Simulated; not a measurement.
# AlTe, a composed functional: a self-consistent calculation at fixed positions

Program: an electronic-structure code (development build), plane waves with its own PAW datasets. The cell is a known structure type with other elements put in, at an estimated volume. It was generated, and needn't be a real material.

## Input

Lengths are in Å, energies in eV and positions fractional. Keys for the starting density, mixing and convergence are left out.

```yaml
crystal:
  lattice:
    - [0.0, 3.138296, 3.138296]
    - [3.138296, 0.0, 3.138296]
    - [3.138296, 3.138296, 0.0]
  atoms:
    - { symbol: Al, position: [0.0, 0.0, 0.0] }
    - { symbol: Te, position: [0.25, 0.25, 0.25] }
kpoints:
  mp_grid: { grid: [3, 3, 3], shift: [0, 0, 0] }
magnetization:
  spin_polarized: false
scf:
  occupations: { method: fermi_dirac }
hamiltonian:
  pseudopotentials: { kind: paw }
  xc:
    exchange: pbe
    correlation: pbe
    exx: { coeff: 0.287, omega: 0.331 }
basis:
  ecutwfc: 420
```

## Result

The hybrid ran on the mesh above. Its free energy and density were then corrected to a 5×5×5 mesh, by adding the change that a PBE run showed between the two meshes.

- Free energy: -7522.7922 eV per cell, -3761.3961 eV per atom (its zero depends on the PAW datasets)
- Valence electrons: 19
- k-points at the start of the run: 4
- Spin: not polarised

Electrons near each atom are the smooth valence density's integral over a sphere (radii in Å: Al 1.40, Te 1.40). The spheres may overlap, only waves up to 11 Å⁻¹ are summed, and the values aren't ionic charges.

| Atom | Electrons |
|---|---|
| Al 1 | 1.95 |
| Te 2 | 14.17 |

Long-wave Fourier components of the smooth valence density, as its integral over the cell times exp(-iG·r), in electrons:

| h k l | d, Å | Re | Im |
|---|---|---|---|
| 0 0 1 | 3.624 | 0.85 | -10.8 |
| 0 1 0 | 3.624 | 0.85 | -10.8 |
| 1 0 0 | 3.624 | 0.85 | -10.8 |
| 1 1 1 | 3.624 | 0.85 | 10.8 |
| 0 1 1 | 3.138 | -9.18 | 0.00 |
| 1 0 1 | 3.138 | -9.18 | 0.00 |
| 1 1 0 | 3.138 | -9.18 | 0.00 |
| 0 1 -1 | 2.219 | 6.80 | 0.00 |
| 1 0 -1 | 2.219 | 6.80 | 0.00 |
| 1 1 2 | 2.219 | 6.80 | 0.00 |
| 1 -1 0 | 2.219 | 6.80 | 0.00 |
| 1 2 1 | 2.219 | 6.80 | 0.00 |
| 2 1 1 | 2.219 | 6.80 | 0.00 |
| 0 1 2 | 1.893 | -0.17 | 5.48 |

This state isn't known to be the ground state.
